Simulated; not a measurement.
# Ba2Gd2Ni2Se6, a composed functional: a self-consistent calculation at fixed positions

Program: an electronic-structure code (development build), plane waves with its own PAW datasets. The cell is a known structure type with other elements put in, at an estimated volume. It was generated, and needn't be a real material.

## Input

Lengths are in Å, energies in eV and positions fractional. Keys for the starting density, mixing and convergence are left out.

```yaml
crystal:
  lattice:
    - [4.14893539, 0.0, 0.0]
    - [2.0744672, -6.88869588, 0.0]
    - [0.0, 0.0, -10.5800368]
  atoms:
    - { symbol: Ba, position: [0.74636, 0.50728, 0.75] }
    - { symbol: Ba, position: [0.25364, 0.49272, 0.25] }
    - { symbol: Gd, position: [0.0, 0.0, 0.0] }
    - { symbol: Gd, position: [0.0, 0.0, 0.5] }
    - { symbol: Ni, position: [0.46756, 0.06488, 0.75] }
    - { symbol: Ni, position: [0.53244, 0.93512, 0.25] }
    - { symbol: Se, position: [0.36362, 0.27276, 0.93771] }
    - { symbol: Se, position: [0.63638, 0.72724, 0.43771] }
    - { symbol: Se, position: [0.63638, 0.72724, 0.06229] }
    - { symbol: Se, position: [0.36362, 0.27276, 0.56229] }
    - { symbol: Se, position: [0.06933, 0.86134, 0.75] }
    - { symbol: Se, position: [0.93067, 0.13866, 0.25] }
kpoints:
  mp_grid: { grid: [5, 3, 2], shift: [0.5, 0.0, 0.0] }
magnetization:
  spin_polarized: false
scf:
  occupations: { method: fermi_dirac }
  lower_state_search: "off"
hamiltonian:
  pseudopotentials: { kind: paw }
  xc:
    exchange: { pbe: { weight: 1.0, kappa: 0.819, mu: 0.1321 } }
    correlation: pbesol
basis:
  ecutwfc: 420
```

## Result

- Free energy: -74417.8775 eV per cell, -6201.4898 eV per atom (its zero depends on the PAW datasets)
- Energy extrapolated to zero smearing: -74417.0112 eV per cell
- Valence electrons: 188
- k-points at the start of the run: 16
- Spin: not polarised

Electrons near each atom are the smooth valence density's integral over a sphere (radii in Å: Ba 1.40, Gd 1.40, Ni 1.38, Se 1.40). The spheres may overlap, only waves up to 11 Å⁻¹ are summed, and the values aren't ionic charges.

| Atom | Electrons |
|---|---|
| Ba 1 | 7.38 |
| Ba 2 | 7.38 |
| Gd 3 | 15.85 |
| Gd 4 | 15.85 |
| Ni 5 | 17.54 |
| Ni 6 | 17.54 |
| Se 7 | 15.08 |
| Se 8 | 15.08 |
| Se 9 | 15.08 |
| Se 10 | 15.08 |
| Se 11 | 15.15 |
| Se 12 | 15.15 |

Long-wave Fourier components of the smooth valence density, as its integral over the cell times exp(-iG·r), in electrons:

| h k l | d, Å | Re | Im |
|---|---|---|---|
| 0 1 0 | 6.889 | 57.8 | 0.00 |
| 0 1 1 | 5.773 | 12.2 | 0.00 |
| 0 1 -1 | 5.773 | -12.2 | 0.00 |
| 0 0 2 | 5.290 | -4.85 | 0.00 |
| 0 1 2 | 4.196 | -12.9 | 0.00 |
| 0 1 -2 | 4.196 | -12.9 | 0.00 |
| 1 0 0 | 3.973 | -14.6 | 0.00 |
| 1 1 0 | 3.973 | -14.6 | 0.00 |
| 1 0 1 | 3.719 | 21.2 | 0.00 |
| 1 0 -1 | 3.719 | -21.2 | 0.00 |
| 1 1 1 | 3.719 | -21.2 | 0.00 |
| 1 1 -1 | 3.719 | 21.2 | 0.00 |
| 0 2 0 | 3.444 | 2.12 | 0.00 |
| 0 2 1 | 3.275 | -6.40 | 0.00 |

This state isn't known to be the ground state.
